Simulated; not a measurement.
# K2SbAgBr6, BLYP: a self-consistent calculation at fixed positions

Program: an electronic-structure code (development build), plane waves with its own PAW datasets. The cell is a known structure type with other elements put in, then strained and with its atoms displaced. It was generated, and needn't be a real material.

## Input

Lengths are in Å, energies in eV and positions fractional. Keys for the starting density, mixing and convergence are left out.

```yaml
crystal:
  lattice:
    - [-0.035274, 5.18826, 5.375946]
    - [5.379271, 0.002926, 5.337746]
    - [5.473277, 5.244066, -0.09108]
  atoms:
    - { symbol: K, position: [0.282606, 0.20467, 0.281116] }
    - { symbol: K, position: [0.759949, 0.762269, 0.688269] }
    - { symbol: Sb, position: [0.975402, 0.99369, 0.032893] }
    - { symbol: Ag, position: [0.521274, 0.48681, 0.477342] }
    - { symbol: Br, position: [0.708374, 0.255597, 0.266108] }
    - { symbol: Br, position: [0.241576, 0.729928, 0.262733] }
    - { symbol: Br, position: [0.23402, 0.759748, 0.793555] }
    - { symbol: Br, position: [0.714003, 0.269349, 0.733831] }
    - { symbol: Br, position: [0.212031, 0.293268, 0.757224] }
    - { symbol: Br, position: [0.787241, 0.727708, 0.222248] }
kpoints:
  mp_grid: { grid: [3, 3, 3], shift: [0.5, 0.5, 0.5] }
magnetization:
  spin_polarized: false
scf:
  occupations: { method: methfessel_paxton, width: 0.0665 }
  lower_state_search: "off"
hamiltonian:
  pseudopotentials: { kind: paw }
  xc: blyp
basis:
  ecutwfc: 420
```

## Result

- Free energy: -33970.6859 eV per cell, -3397.0686 eV per atom (its zero depends on the PAW datasets)
- Energy extrapolated to zero smearing: -33970.6859 eV per cell
- Valence electrons: 94
- k-points at the start of the run: 14
- Spin: not polarised

Electrons near each atom are the smooth valence density's integral over a sphere (radii in Å: K 1.40, Sb 1.40, Ag 1.40, Br 1.40). The spheres may overlap, only waves up to 11 Å⁻¹ are summed, and the values aren't ionic charges.

| Atom | Electrons |
|---|---|
| K 1 | 7.78 |
| K 2 | 7.78 |
| Sb 3 | 13.08 |
| Ag 4 | 18.25 |
| Br 5 | 6.25 |
| Br 6 | 6.19 |
| Br 7 | 6.14 |
| Br 8 | 6.22 |
| Br 9 | 6.11 |
| Br 10 | 6.21 |

Long-wave Fourier components of the smooth valence density, as its integral over the cell times exp(-iG·r), in electrons:

| h k l | d, Å | Re | Im |
|---|---|---|---|
| 0 0 1 | 6.270 | -7.45 | -5.36 |
| 1 0 0 | 6.182 | -4.50 | 4.02 |
| 1 1 1 | 6.132 | -0.96 | -1.78 |
| 0 1 0 | 6.128 | -5.18 | -0.64 |
| 0 1 1 | 5.442 | 24.9 | 1.42 |
| 1 1 0 | 5.401 | 24.8 | 5.57 |
| 1 0 1 | 5.214 | 25.8 | -0.90 |
| 1 0 -1 | 3.880 | 27.9 | -4.53 |
| 1 2 1 | 3.789 | 28.5 | 7.37 |
| 1 1 2 | 3.786 | 27.0 | 3.92 |
| 0 1 -1 | 3.770 | 27.0 | 3.95 |
| 1 -1 0 | 3.745 | 27.0 | -7.03 |
| 2 1 1 | 3.733 | 28.1 | -1.30 |
| 0 1 2 | 3.301 | 1.54 | -6.36 |

This state isn't known to be the ground state.
